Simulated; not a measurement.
# O2Sm, r2SCAN: a self-consistent calculation at fixed positions

Program: an electronic-structure code (development build), plane waves with its own PAW datasets. The system is an isolated atom, molecule or cluster in a periodic box.

## Input

Lengths are in Å, energies in eV and positions fractional. Keys for the starting density, mixing and convergence are left out.

```yaml
crystal:
  lattice:
    - [10.493823, 0.0, 0.0]
    - [0.0, 10.432328, 0.0]
    - [0.0, 0.0, 9.678411]
  atoms:
    - { symbol: O, position: [0.393900095, 0.396222011, 0.548573194] }
    - { symbol: Sm, position: [0.606099905, 0.474091878, 0.572913596], spin: 5 }
    - { symbol: O, position: [0.546893115, 0.603777989, 0.427086404] }
kpoints:
  mp_grid: { grid: [1, 1, 1], shift: [0.0, 0.0, 0.0] }
magnetization:
  spin_polarized: true
scf:
  occupations: { method: fermi_dirac }
hamiltonian:
  pseudopotentials: { kind: paw }
  xc: r2scan
basis:
  ecutwfc: 500
```

## Result

- Free energy: -9391.1588 eV per cell, -3130.3863 eV per atom (its zero depends on the PAW datasets)
- Energy extrapolated to zero smearing: -9391.1418 eV per cell
- Valence electrons: 28
- k-points at the start of the run: 1
- Spin: collinear
- Total spin moment of the cell: about 4.0 μB

Electrons near each atom are the smooth valence density's integral over a sphere (radii in Å: O 0.95, Sm 1.40). The spheres may overlap, only waves up to 11 Å⁻¹ are summed, and the values aren't ionic charges. The spin moments are the program's own, from other spheres that don't overlap.

| Atom | Electrons | Spin moment, μB |
|---|---|---|
| O 1 | 5.32 | -0.99 |
| Sm 2 | 13.87 | 5.10 |
| O 3 | 5.49 | -0.49 |

Long-wave Fourier components of the smooth valence density, as its integral over the cell times exp(-iG·r), in electrons:

| h k l | d, Å | Re | Im |
|---|---|---|---|
| 1 0 0 | 10.494 | -22.2 | 6.65 |
| 0 1 0 | 10.432 | -24.0 | -2.20 |
| 0 0 1 | 9.678 | -24.3 | 5.22 |
| 1 1 0 | 7.398 | 16.9 | -5.61 |
| 1 -1 0 | 7.398 | 21.1 | -7.65 |
| 1 0 1 | 7.114 | 17.6 | -8.86 |
| 1 0 -1 | 7.114 | 21.0 | -2.00 |
| 0 1 1 | 7.095 | 24.6 | -3.05 |
| 0 1 -1 | 7.095 | 17.0 | 7.16 |
| 1 1 1 | 5.878 | -15.7 | 8.36 |
| 1 1 -1 | 5.878 | -13.4 | 0.57 |
| 1 -1 1 | 5.878 | -13.4 | 9.51 |
| 1 -1 -1 | 5.878 | -23.5 | 3.46 |
| 2 0 0 | 5.247 | 9.08 | -9.68 |

This state isn't known to be the ground state.
